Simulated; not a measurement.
# Y2Se8K2P2, r2SCAN: a self-consistent calculation at fixed positions

Program: an electronic-structure code (development build), plane waves with its own PAW datasets. The cell is a known structure type with other elements put in, then strained and with its atoms displaced. It was generated, and needn't be a real material.

## Input

Lengths are in Å, energies in eV and positions fractional. Keys for the starting density, mixing and convergence are left out.

```yaml
crystal:
  lattice:
    - [6.833588, 0.004088, -0.007187]
    - [0.004151, 6.916975, 0.008291]
    - [-2.749796, 0.008636, 8.605445]
  atoms:
    - { symbol: "Y", position: [0.731362, 0.254277, 0.551228] }
    - { symbol: "Y", position: [0.271598, 0.740699, 0.453927] }
    - { symbol: Se, position: [0.104136, 0.240695, 0.860459] }
    - { symbol: Se, position: [0.879384, 0.752406, 0.147807] }
    - { symbol: Se, position: [0.16796, 0.262763, 0.461725] }
    - { symbol: Se, position: [0.915241, 0.755107, 0.556662] }
    - { symbol: Se, position: [0.465033, 0.966374, 0.239887] }
    - { symbol: Se, position: [0.542687, 0.518203, 0.743568] }
    - { symbol: Se, position: [0.449507, 0.983111, 0.719709] }
    - { symbol: Se, position: [0.464293, 0.474264, 0.243954] }
    - { symbol: K, position: [0.803503, 0.274519, 0.075789] }
    - { symbol: K, position: [0.159467, 0.762954, 0.910416] }
    - { symbol: P, position: [0.290537, 0.230032, 0.721712] }
    - { symbol: P, position: [0.670619, 0.781088, 0.285572] }
kpoints:
  mp_grid: { grid: [3, 3, 2], shift: [0.5, 0.5, 0.5] }
magnetization:
  spin_polarized: false
scf:
  occupations: { method: gaussian, width: 0.0541 }
  lower_state_search: "off"
hamiltonian:
  pseudopotentials: { kind: paw }
  xc: r2scan
basis:
  ecutwfc: 500
```

## Result

- Free energy: -56158.4253 eV per cell, -4011.3161 eV per atom (its zero depends on the PAW datasets)
- Energy extrapolated to zero smearing: -56158.4147 eV per cell
- Valence electrons: 178
- k-points at the start of the run: 9
- Spin: not polarised

Electrons near each atom are the smooth valence density's integral over a sphere (radii in Å: Y 1.40, Se 1.40, K 1.40, P 1.39). The spheres may overlap, only waves up to 11 Å⁻¹ are summed, and the values aren't ionic charges.

| Atom | Electrons |
|---|---|
| Y 1 | 8.55 |
| Y 2 | 8.67 |
| Se 3 | 15.29 |
| Se 4 | 15.16 |
| Se 5 | 15.09 |
| Se 6 | 15.02 |
| Se 7 | 15.57 |
| Se 8 | 14.96 |
| Se 9 | 15.38 |
| Se 10 | 14.96 |
| K 11 | 7.80 |
| K 12 | 7.84 |
| P 13 | 5.37 |
| P 14 | 5.52 |

Long-wave Fourier components of the smooth valence density, as its integral over the cell times exp(-iG·r), in electrons:

| h k l | d, Å | Re | Im |
|---|---|---|---|
| 0 0 1 | 8.602 | -18.2 | 1.95 |
| 0 1 0 | 6.917 | -0.03 | 4.26 |
| 1 0 0 | 6.507 | -13.0 | -10.8 |
| 1 0 -1 | 6.176 | -6.81 | 1.46 |
| 0 1 1 | 5.397 | 15.6 | 0.61 |
| 0 1 -1 | 5.384 | -16.4 | -2.43 |
| 1 1 0 | 4.744 | -14.0 | -6.59 |
| 1 -1 0 | 4.735 | 15.6 | -9.26 |
| 1 1 -1 | 4.607 | -9.78 | -8.58 |
| 1 -1 -1 | 4.607 | -4.41 | 1.93 |
| 1 0 1 | 4.562 | 14.2 | 11.6 |
| 0 0 2 | 4.301 | -23.1 | -10.3 |
| 1 0 -2 | 4.232 | 22.2 | -4.88 |
| 1 1 1 | 3.813 | 21.5 | -2.74 |

This state isn't known to be the ground state.
